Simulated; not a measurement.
# Bi4Se3, PBE: a self-consistent calculation at fixed positions

Program: an electronic-structure code (development build), plane waves with its own PAW datasets. The cell is a known structure type with other elements put in, at an estimated volume. It was generated, and needn't be a real material.

## Input

Lengths are in Å, energies in eV and positions fractional. Keys for the starting density, mixing and convergence are left out.

```yaml
crystal:
  lattice:
    - [2.146663, 3.718124, 0.0]
    - [-2.146663, 3.718124, 0.0]
    - [0.0, -2.478749, 13.514491]
  atoms:
    - { symbol: Bi, position: [0.142, 0.142, 0.426] }
    - { symbol: Bi, position: [0.858, 0.858, 0.574] }
    - { symbol: Bi, position: [0.287, 0.287, 0.861] }
    - { symbol: Bi, position: [0.713, 0.713, 0.139] }
    - { symbol: Se, position: [0.0, 0.0, 0.0] }
    - { symbol: Se, position: [0.426, 0.426, 0.278] }
    - { symbol: Se, position: [0.574, 0.574, 0.722] }
kpoints:
  mp_grid: { grid: [5, 5, 2], shift: [0.0, 0.0, 0.0] }
magnetization:
  spin_polarized: false
scf:
  occupations: { method: fermi_dirac }
  lower_state_search: "off"
hamiltonian:
  pseudopotentials: { kind: paw }
  xc: pbe
basis:
  ecutwfc: 420
```

## Result

- Free energy: -65994.6926 eV per cell, -9427.8132 eV per atom (its zero depends on the PAW datasets)
- Energy extrapolated to zero smearing: -65994.6525 eV per cell
- Valence electrons: 108
- k-points at the start of the run: 18
- Spin: not polarised

Electrons near each atom are the smooth valence density's integral over a sphere (radii in Å: Bi 1.40, Se 1.40). The spheres may overlap, only waves up to 11 Å⁻¹ are summed, and the values aren't ionic charges.

| Atom | Electrons |
|---|---|
| Bi 1 | 12.74 |
| Bi 2 | 12.74 |
| Bi 3 | 12.61 |
| Bi 4 | 12.61 |
| Se 5 | 14.87 |
| Se 6 | 14.81 |
| Se 7 | 14.81 |

Long-wave Fourier components of the smooth valence density, as its integral over the cell times exp(-iG·r), in electrons:

| h k l | d, Å | Re | Im |
|---|---|---|---|
| 0 0 1 | 13.514 | 2.85 | 0.00 |
| 0 0 2 | 6.757 | -1.91 | 0.00 |
| 0 0 3 | 4.505 | 3.95 | 0.00 |
| 0 1 0 | 3.703 | -1.99 | 0.00 |
| 1 1 -1 | 3.703 | -1.99 | 0.00 |
| 1 0 0 | 3.703 | -1.99 | 0.00 |
| 0 1 -1 | 3.657 | 5.87 | 0.00 |
| 1 1 0 | 3.657 | 5.87 | 0.00 |
| 1 0 -1 | 3.657 | 5.87 | 0.00 |
| 0 1 1 | 3.491 | -0.66 | 0.00 |
| 1 1 -2 | 3.491 | -0.66 | 0.00 |
| 1 0 1 | 3.491 | -0.66 | 0.00 |
| 0 1 -2 | 3.380 | 7.17 | 0.00 |
| 1 1 1 | 3.380 | 7.17 | 0.00 |

This state isn't known to be the ground state.
